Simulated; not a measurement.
# C2Fe2O6, HSE06: a self-consistent calculation at fixed positions

Program: an electronic-structure code (development build), plane waves with its own PAW datasets. The cell is a known structure type with other elements put in, at an estimated volume. It was generated, and needn't be a real material.

## Input

Lengths are in Å, energies in eV and positions fractional. Keys for the starting density, mixing and convergence are left out.

```yaml
crystal:
  lattice:
    - [2.324137, 4.025519, 0.0]
    - [-2.324137, 4.025519, 0.0]
    - [0.0, -2.683679, 4.85426]
  atoms:
    - { symbol: C, position: [0.25, 0.25, 0.75] }
    - { symbol: C, position: [0.75, 0.75, 0.25] }
    - { symbol: Fe, position: [0.0, 0.0, 0.0] }
    - { symbol: Fe, position: [0.5, 0.5, 0.5] }
    - { symbol: O, position: [0.5481, 0.9519, 0.75] }
    - { symbol: O, position: [0.25, 0.5481, 0.75] }
    - { symbol: O, position: [0.9519, 0.25, 0.75] }
    - { symbol: O, position: [0.4519, 0.0481, 0.25] }
    - { symbol: O, position: [0.75, 0.4519, 0.25] }
    - { symbol: O, position: [0.0481, 0.75, 0.25] }
kpoints:
  mp_grid: { grid: [3, 3, 2], shift: [0, 0, 0] }
magnetization:
  spin_polarized: false
scf:
  occupations: { method: fermi_dirac, width: 0.0342 }
hamiltonian:
  pseudopotentials: { kind: paw }
  xc: hse06
basis:
  ecutwfc: 420
```

## Result

The hybrid ran on the mesh above. Its free energy and density were then corrected to a 5×5×4 mesh, by adding the change that a PBE run showed between the two meshes.

- Free energy: -12858.5554 eV per cell, -1285.8555 eV per atom (its zero depends on the PAW datasets)
- Valence electrons: 76
- k-points at the start of the run: 8
- Spin: not polarised

Electrons near each atom are the smooth valence density's integral over a sphere (radii in Å: C 1.06, Fe 1.40, O 0.95). The spheres may overlap, only waves up to 11 Å⁻¹ are summed, and the values aren't ionic charges.

| Atom | Electrons |
|---|---|
| C 1 | 4.88 |
| C 2 | 4.88 |
| Fe 3 | 15.92 |
| Fe 4 | 15.92 |
| O 5 | 5.87 |
| O 6 | 5.87 |
| O 7 | 5.87 |
| O 8 | 5.87 |
| O 9 | 5.87 |
| O 10 | 5.87 |

Long-wave Fourier components of the smooth valence density, as its integral over the cell times exp(-iG·r), in electrons:

| h k l | d, Å | Re | Im |
|---|---|---|---|
| 1 0 -1 | 3.523 | 16.1 | 0.00 |
| 0 1 -1 | 3.523 | 16.1 | 0.00 |
| 1 1 0 | 3.523 | 16.1 | 0.00 |
| 1 0 1 | 2.700 | 28.1 | 0.00 |
| 0 1 1 | 2.700 | 28.1 | 0.00 |
| 1 1 -2 | 2.700 | 28.1 | 0.00 |
| 0 0 2 | 2.427 | -5.56 | 0.00 |
| 1 -1 0 | 2.324 | 11.7 | 0.00 |
| 2 1 -1 | 2.324 | 11.7 | 0.00 |
| 1 2 -1 | 2.324 | 11.7 | 0.00 |
| 1 -1 1 | 2.096 | -15.8 | 0.00 |
| 1 -1 -1 | 2.096 | 15.8 | 0.00 |
| 2 1 0 | 2.096 | 15.8 | 0.00 |
| 2 1 -2 | 2.096 | -15.8 | 0.00 |

This state isn't known to be the ground state.
